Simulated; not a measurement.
# Rh4Ce4Ge4, PBE: a self-consistent calculation at fixed positions

Program: an electronic-structure code (development build), plane waves with its own PAW datasets. The cell is strained, with displaced atoms. It was generated, and needn't be a real material.

## Input

Lengths are in Å, energies in eV and positions fractional. Keys for the starting density, mixing and convergence are left out.

```yaml
crystal:
  lattice:
    - [7.509327, -0.124001, 0.095812]
    - [-0.074561, 4.510596, -0.067038]
    - [0.09184, -0.106867, 7.393038]
  atoms:
    - { symbol: Rh, position: [0.635329, 0.23948, 0.419367] }
    - { symbol: Rh, position: [0.858676, 0.758009, 0.931525] }
    - { symbol: Rh, position: [0.133762, 0.246925, 0.076942] }
    - { symbol: Rh, position: [0.365661, 0.741414, 0.569438] }
    - { symbol: Ce, position: [0.973497, 0.247792, 0.683897] }
    - { symbol: Ce, position: [0.519997, 0.745003, 0.171625] }
    - { symbol: Ce, position: [0.491203, 0.232406, 0.830537] }
    - { symbol: Ce, position: [0.004033, 0.754105, 0.321151] }
    - { symbol: Ge, position: [0.30724, 0.259307, 0.392886] }
    - { symbol: Ge, position: [0.200504, 0.754834, 0.891848] }
    - { symbol: Ge, position: [0.803987, 0.250909, 0.111459] }
    - { symbol: Ge, position: [0.692261, 0.758209, 0.607562] }
kpoints:
  mp_grid: { grid: [3, 4, 3], shift: [0.5, 0.5, 0.5] }
magnetization:
  spin_polarized: false
scf:
  occupations: { method: fermi_dirac }
  lower_state_search: "off"
hamiltonian:
  pseudopotentials: { kind: paw }
  xc: pbe
basis:
  ecutwfc: 420
```

## Result

- Free energy: -69104.0522 eV per cell, -5758.6710 eV per atom (its zero depends on the PAW datasets)
- Energy extrapolated to zero smearing: -69103.6423 eV per cell
- Valence electrons: 172
- k-points at the start of the run: 18
- Spin: not polarised

Electrons near each atom are the smooth valence density's integral over a sphere (radii in Å: Rh 1.40, Ce 1.40, Ge 1.40). The spheres may overlap, only waves up to 11 Å⁻¹ are summed, and the values aren't ionic charges.

| Atom | Electrons |
|---|---|
| Rh 1 | 16.29 |
| Rh 2 | 16.27 |
| Rh 3 | 16.25 |
| Rh 4 | 16.25 |
| Ce 5 | 9.36 |
| Ce 6 | 9.42 |
| Ce 7 | 9.39 |
| Ce 8 | 9.37 |
| Ge 9 | 13.06 |
| Ge 10 | 13.03 |
| Ge 11 | 13.16 |
| Ge 12 | 13.09 |

Long-wave Fourier components of the smooth valence density, as its integral over the cell times exp(-iG·r), in electrons:

| h k l | d, Å | Re | Im |
|---|---|---|---|
| 1 0 0 | 7.505 | -1.35 | 2.55 |
| 0 0 1 | 7.389 | 1.19 | -1.85 |
| 1 0 1 | 5.331 | 32.1 | 0.14 |
| 1 0 -1 | 5.202 | 31.1 | 0.94 |
| 0 1 0 | 4.507 | 2.24 | 0.07 |
| 1 -1 0 | 3.921 | 0.26 | 2.98 |
| 0 1 -1 | 3.898 | 28.5 | -1.45 |
| 1 1 0 | 3.810 | 0.38 | 1.38 |
| 0 1 1 | 3.800 | -26.4 | 0.96 |
| 2 0 0 | 3.752 | -16.2 | 1.14 |
| 0 0 2 | 3.695 | 23.8 | 0.45 |
| 1 -1 1 | 3.519 | 2.01 | -2.78 |
| 1 -1 -1 | 3.410 | 3.85 | -0.58 |
| 1 1 -1 | 3.403 | -3.26 | -2.25 |

This state isn't known to be the ground state.
